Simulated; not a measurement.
# MoLuRb2F6, PBE0: a self-consistent calculation at fixed positions

Program: an electronic-structure code (development build), plane waves with its own PAW datasets. The cell is a known structure type with other elements put in, at an estimated volume. It was generated, and needn't be a real material.

## Input

Lengths are in Å, energies in eV and positions fractional. Keys for the starting density, mixing and convergence are left out.

```yaml
crystal:
  lattice:
    - [0.0, 4.367461, 4.367461]
    - [4.367461, 0.0, 4.367461]
    - [4.367461, 4.367461, 0.0]
  atoms:
    - { symbol: Mo, position: [0.0, 0.0, 0.0] }
    - { symbol: Lu, position: [0.5, 0.5, 0.5] }
    - { symbol: Rb, position: [0.25, 0.25, 0.25] }
    - { symbol: Rb, position: [0.75, 0.75, 0.75] }
    - { symbol: F, position: [0.773, 0.227, 0.227] }
    - { symbol: F, position: [0.227, 0.773, 0.227] }
    - { symbol: F, position: [0.227, 0.773, 0.773] }
    - { symbol: F, position: [0.773, 0.227, 0.773] }
    - { symbol: F, position: [0.227, 0.227, 0.773] }
    - { symbol: F, position: [0.773, 0.773, 0.227] }
kpoints:
  mp_grid: { grid: [2, 2, 2], shift: [0, 0, 0] }
magnetization:
  spin_polarized: false
scf:
  occupations: { method: fermi_dirac, width: 0.0517 }
hamiltonian:
  pseudopotentials: { kind: paw }
  xc: pbe0
basis:
  ecutwfc: 420
```

## Result

The hybrid ran on the mesh above. Its free energy and density were then corrected to a 4×4×4 mesh, by adding the change that a PBE run showed between the two meshes.

- Free energy: -31080.6551 eV per cell, -3108.0655 eV per atom (its zero depends on the PAW datasets)
- Valence electrons: 99
- k-points at the start of the run: 3
- Spin: not polarised

Electrons near each atom are the smooth valence density's integral over a sphere (radii in Å: Mo 1.40, Lu 1.40, Rb 1.40, F 0.96). The spheres may overlap, only waves up to 11 Å⁻¹ are summed, and the values aren't ionic charges.

| Atom | Electrons |
|---|---|
| Mo 1 | 13.53 |
| Lu 2 | 22.70 |
| Rb 3 | 7.47 |
| Rb 4 | 7.47 |
| F 5 | 6.78 |
| F 6 | 6.78 |
| F 7 | 6.78 |
| F 8 | 6.78 |
| F 9 | 6.78 |
| F 10 | 6.78 |

Long-wave Fourier components of the smooth valence density, as its integral over the cell times exp(-iG·r), in electrons:

| h k l | d, Å | Re | Im |
|---|---|---|---|
| 0 0 1 | 5.043 | -4.41 | 0.00 |
| 0 1 0 | 5.043 | -4.41 | 0.00 |
| 1 0 0 | 5.043 | -4.41 | 0.00 |
| 1 1 1 | 5.043 | -4.41 | 0.00 |
| 0 1 1 | 4.367 | 31.8 | 0.00 |
| 1 0 1 | 4.367 | 31.8 | 0.00 |
| 1 1 0 | 4.367 | 31.8 | 0.00 |
| 0 1 -1 | 3.088 | 23.8 | 0.00 |
| 1 0 -1 | 3.088 | 23.8 | 0.00 |
| 1 1 2 | 3.088 | 23.8 | 0.00 |
| 1 2 1 | 3.088 | 23.8 | 0.00 |
| 1 -1 0 | 3.088 | 23.8 | 0.00 |
| 2 1 1 | 3.088 | 23.8 | 0.00 |
| 0 1 2 | 2.634 | -10.5 | 0.00 |

This state isn't known to be the ground state.
